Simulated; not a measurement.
# Se2Cl6Co2, a composed functional: a self-consistent calculation at fixed positions

Program: an electronic-structure code (development build), plane waves with its own PAW datasets. The cell is a known structure type with other elements put in, at an estimated volume. It was generated, and needn't be a real material.

## Input

Lengths are in Å, energies in eV and positions fractional. Keys for the starting density, mixing and convergence are left out.

```yaml
crystal:
  lattice:
    - [6.76817681, 0.0, 0.0]
    - [-3.38408841, 5.86141739, 0.0]
    - [0.0, 0.0, 5.74493497]
  atoms:
    - { symbol: Se, position: [0.3333, 0.6667, 0.75] }
    - { symbol: Se, position: [0.6666, 0.3333, 0.25] }
    - { symbol: Cl, position: [0.164, 0.328, 0.25] }
    - { symbol: Cl, position: [0.836, 0.164, 0.75] }
    - { symbol: Cl, position: [0.672, 0.836, 0.25] }
    - { symbol: Cl, position: [0.836, 0.672, 0.75] }
    - { symbol: Cl, position: [0.164, 0.836, 0.25] }
    - { symbol: Cl, position: [0.328, 0.164, 0.75] }
    - { symbol: Co, position: [0.0, 0.0, 0.0] }
    - { symbol: Co, position: [0.0, 0.0, 0.5] }
kpoints:
  mp_grid: { grid: [3, 3, 3], shift: [0.0, 0.0, 0.0] }
magnetization:
  spin_polarized: false
scf:
  occupations: { method: fermi_dirac, width: 0.0179 }
  lower_state_search: "off"
hamiltonian:
  pseudopotentials: { kind: paw }
  xc: { exchange: { rpw86: 0.75, b88: 0.25 }, correlation: pbe }
basis:
  ecutwfc: 420
```

## Result

- Free energy: -27841.4683 eV per cell, -2784.1468 eV per atom (its zero depends on the PAW datasets)
- Energy extrapolated to zero smearing: -27841.4626 eV per cell
- Valence electrons: 108
- k-points at the start of the run: 8
- Spin: not polarised

Electrons near each atom are the smooth valence density's integral over a sphere (radii in Å: Se 1.40, Cl 1.28, Co 1.39). The spheres may overlap, only waves up to 11 Å⁻¹ are summed, and the values aren't ionic charges.

| Atom | Electrons |
|---|---|
| Se 1 | 14.46 |
| Se 2 | 14.46 |
| Cl 3 | 6.11 |
| Cl 4 | 6.11 |
| Cl 5 | 6.11 |
| Cl 6 | 6.11 |
| Cl 7 | 6.11 |
| Cl 8 | 6.11 |
| Co 9 | 16.43 |
| Co 10 | 16.43 |

Long-wave Fourier components of the smooth valence density, as its integral over the cell times exp(-iG·r), in electrons:

| h k l | d, Å | Re | Im |
|---|---|---|---|
| 0 1 0 | 5.861 | 23.1 | 0.00 |
| 1 0 0 | 5.861 | 23.1 | 0.00 |
| 1 -1 0 | 5.861 | 23.1 | 0.00 |
| 0 1 1 | 4.103 | -14.0 | 0.00 |
| 0 1 -1 | 4.103 | 14.0 | 0.00 |
| 1 0 1 | 4.103 | 14.0 | 0.01 |
| 1 0 -1 | 4.103 | -14.0 | -0.01 |
| 1 -1 1 | 4.103 | -14.0 | -0.01 |
| 1 -1 -1 | 4.103 | 14.0 | 0.01 |
| 1 -2 0 | 3.384 | 41.4 | 0.01 |
| 1 1 0 | 3.384 | 41.4 | 0.01 |
| 2 -1 0 | 3.384 | 41.4 | 0.01 |
| 0 2 0 | 2.931 | 4.13 | 0.00 |
| 2 0 0 | 2.931 | 4.14 | -0.01 |

This state isn't known to be the ground state.
